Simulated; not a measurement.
# Re2Ag2O8Zn, r2SCAN: a self-consistent calculation at fixed positions

Program: an electronic-structure code (development build), plane waves with its own PAW datasets. The cell is a crystal's, with a point defect. It was generated, and needn't be a real material.

## Input

Lengths are in Å, energies in eV and positions fractional. Keys for the starting density, mixing and convergence are left out.

```yaml
crystal:
  lattice:
    - [-0.149033, 5.565241, -0.039144]
    - [5.839546, -0.149033, -0.13291]
    - [2.991136, 2.751068, -6.339721]
  atoms:
    - { symbol: Re, position: [0.369958, 0.127043, 0.752492] }
    - { symbol: Re, position: [0.625908, 0.874171, 0.250968] }
    - { symbol: Ag, position: [0.115846, 0.365623, 0.266091] }
    - { symbol: Ag, position: [0.872025, 0.616999, 0.753039] }
    - { symbol: O, position: [0.413088, 0.272207, 0.922276] }
    - { symbol: O, position: [0.766911, 0.660908, 0.422108] }
    - { symbol: O, position: [0.153394, 0.810878, 0.916535] }
    - { symbol: O, position: [0.301084, 0.921469, 0.427419] }
    - { symbol: O, position: [0.57703, 0.716242, 0.072456] }
    - { symbol: O, position: [0.225437, 0.352955, 0.583209] }
    - { symbol: O, position: [0.846327, 0.164863, 0.096209] }
    - { symbol: O, position: [0.684665, 0.063591, 0.598385] }
    - { symbol: Zn, position: [0.940464, 0.09405, 0.72294] }
kpoints:
  mp_grid: { grid: [4, 4, 3], shift: [0.5, 0.0, 0.5] }
magnetization:
  spin_polarized: false
scf:
  occupations: { method: gaussian, width: 0.0605 }
  lower_state_search: "off"
hamiltonian:
  pseudopotentials: { kind: paw }
  xc: r2scan
basis:
  ecutwfc: 500
```

## Result

- Free energy: -44834.4934 eV per cell, -3448.8072 eV per atom (its zero depends on the PAW datasets)
- Energy extrapolated to zero smearing: -44834.4863 eV per cell
- Valence electrons: 128
- k-points at the start of the run: 24
- Spin: not polarised

Electrons near each atom are the smooth valence density's integral over a sphere (radii in Å: Re 1.40, Ag 1.40, O 0.95, Zn 1.40). The spheres may overlap, only waves up to 11 Å⁻¹ are summed, and the values aren't ionic charges.

| Atom | Electrons |
|---|---|
| Re 1 | 14.60 |
| Re 2 | 14.49 |
| Ag 3 | 17.70 |
| Ag 4 | 17.77 |
| O 5 | 5.59 |
| O 6 | 5.62 |
| O 7 | 5.66 |
| O 8 | 5.55 |
| O 9 | 5.52 |
| O 10 | 5.75 |
| O 11 | 5.77 |
| O 12 | 5.67 |
| Zn 13 | 11.82 |

Long-wave Fourier components of the smooth valence density, as its integral over the cell times exp(-iG·r), in electrons:

| h k l | d, Å | Re | Im |
|---|---|---|---|
| 0 0 1 | 6.248 | -3.05 | 11.4 |
| 0 1 1 | 5.379 | 4.54 | 9.08 |
| 0 1 0 | 5.190 | 8.53 | -5.90 |
| 1 0 1 | 5.109 | -5.99 | 8.66 |
| 1 0 0 | 5.050 | 11.0 | 3.87 |
| 1 -1 0 | 4.133 | 7.40 | 8.59 |
| 1 1 1 | 3.921 | 1.12 | 8.75 |
| 1 -1 -1 | 3.482 | -39.5 | -7.35 |
| 0 1 2 | 3.466 | -8.66 | 2.37 |
| 1 -1 1 | 3.414 | 39.9 | 1.07 |
| 1 1 2 | 3.386 | 37.8 | -3.60 |
| 1 0 2 | 3.359 | -5.16 | -5.79 |
| 0 1 -1 | 3.317 | -4.79 | -4.57 |
| 1 0 -1 | 3.309 | -0.40 | -6.51 |

This state isn't known to be the ground state.
